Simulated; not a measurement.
# Be4O8H4, a composed functional: a self-consistent calculation at fixed positions

Program: an electronic-structure code (development build), plane waves with its own PAW datasets. The cell is a known structure type with other elements put in, then strained and with its atoms displaced. It was generated, and needn't be a real material.

## Input

Lengths are in Å, energies in eV and positions fractional. Keys for the starting density, mixing and convergence are left out.

```yaml
crystal:
  lattice:
    - [4.161291, -0.018295, -0.004513]
    - [-0.039275, 8.88421, -0.058482]
    - [-0.002923, -0.017644, 2.717783]
  atoms:
    - { symbol: Be, position: [0.058303, 0.843784, 0.269292] }
    - { symbol: Be, position: [0.97253, 0.148123, 0.69037] }
    - { symbol: Be, position: [0.562232, 0.647634, 0.686656] }
    - { symbol: Be, position: [0.451866, 0.35301, 0.209289] }
    - { symbol: O, position: [0.746457, 0.192559, 0.258568] }
    - { symbol: O, position: [0.305791, 0.802202, 0.777101] }
    - { symbol: O, position: [0.193843, 0.297421, 0.769139] }
    - { symbol: O, position: [0.804669, 0.695635, 0.248172] }
    - { symbol: O, position: [0.197141, 0.061304, 0.239918] }
    - { symbol: O, position: [0.819704, 0.946181, 0.742507] }
    - { symbol: O, position: [0.69122, 0.45215, 0.716032] }
    - { symbol: O, position: [0.294973, 0.54637, 0.280871] }
    - { symbol: H, position: [0.40298, 0.104109, 0.217164] }
    - { symbol: H, position: [0.613832, 0.902683, 0.75945] }
    - { symbol: H, position: [0.903437, 0.405629, 0.778906] }
    - { symbol: H, position: [0.097283, 0.600259, 0.241898] }
kpoints:
  mp_grid: { grid: [4, 2, 7], shift: [0.5, 0.5, 0.5] }
magnetization:
  spin_polarized: false
scf:
  occupations: { method: fermi_dirac, width: 0.0169 }
  lower_state_search: "off"
hamiltonian:
  pseudopotentials: { kind: paw }
  xc: { exchange: slater, correlation: lda }
basis:
  ecutwfc: 420
```

## Result

- Free energy: -4856.6494 eV per cell, -303.5406 eV per atom (its zero depends on the PAW datasets)
- Energy extrapolated to zero smearing: -4856.6439 eV per cell
- Valence electrons: 60
- k-points at the start of the run: 28
- Spin: not polarised

Electrons near each atom are the smooth valence density's integral over a sphere (radii in Å: Be 1.31, O 0.95, H 0.66). The spheres may overlap, only waves up to 11 Å⁻¹ are summed, and the values aren't ionic charges.

| Atom | Electrons |
|---|---|
| Be 1 | 3.48 |
| Be 2 | 4.50 |
| Be 3 | 3.63 |
| Be 4 | 3.14 |
| O 5 | 5.62 |
| O 6 | 5.64 |
| O 7 | 5.66 |
| O 8 | 5.69 |
| O 9 | 5.83 |
| O 10 | 5.81 |
| O 11 | 5.79 |
| O 12 | 5.79 |
| H 13 | 1.16 |
| H 14 | 1.16 |
| H 15 | 1.01 |
| H 16 | 1.11 |

Long-wave Fourier components of the smooth valence density, as its integral over the cell times exp(-iG·r), in electrons:

| h k l | d, Å | Re | Im |
|---|---|---|---|
| 0 1 0 | 8.883 | -0.08 | -0.26 |
| 0 2 0 | 4.442 | -0.37 | -1.02 |
| 1 0 0 | 4.161 | 2.32 | -0.06 |
| 1 -1 0 | 3.781 | 5.53 | 1.34 |
| 1 1 0 | 3.756 | 4.58 | -1.32 |
| 1 -2 0 | 3.050 | -0.83 | 1.30 |
| 1 2 0 | 3.023 | -1.29 | -0.80 |
| 0 3 0 | 2.961 | -1.95 | -0.38 |
| 0 0 1 | 2.718 | -0.66 | -0.07 |
| 0 1 -1 | 2.608 | 1.87 | -0.07 |
| 0 1 1 | 2.589 | 1.15 | 0.30 |
| 1 -3 0 | 2.423 | 5.87 | -0.80 |
| 1 3 0 | 2.403 | 5.11 | 1.76 |
| 0 2 -1 | 2.332 | 16.5 | 0.72 |

This state isn't known to be the ground state.
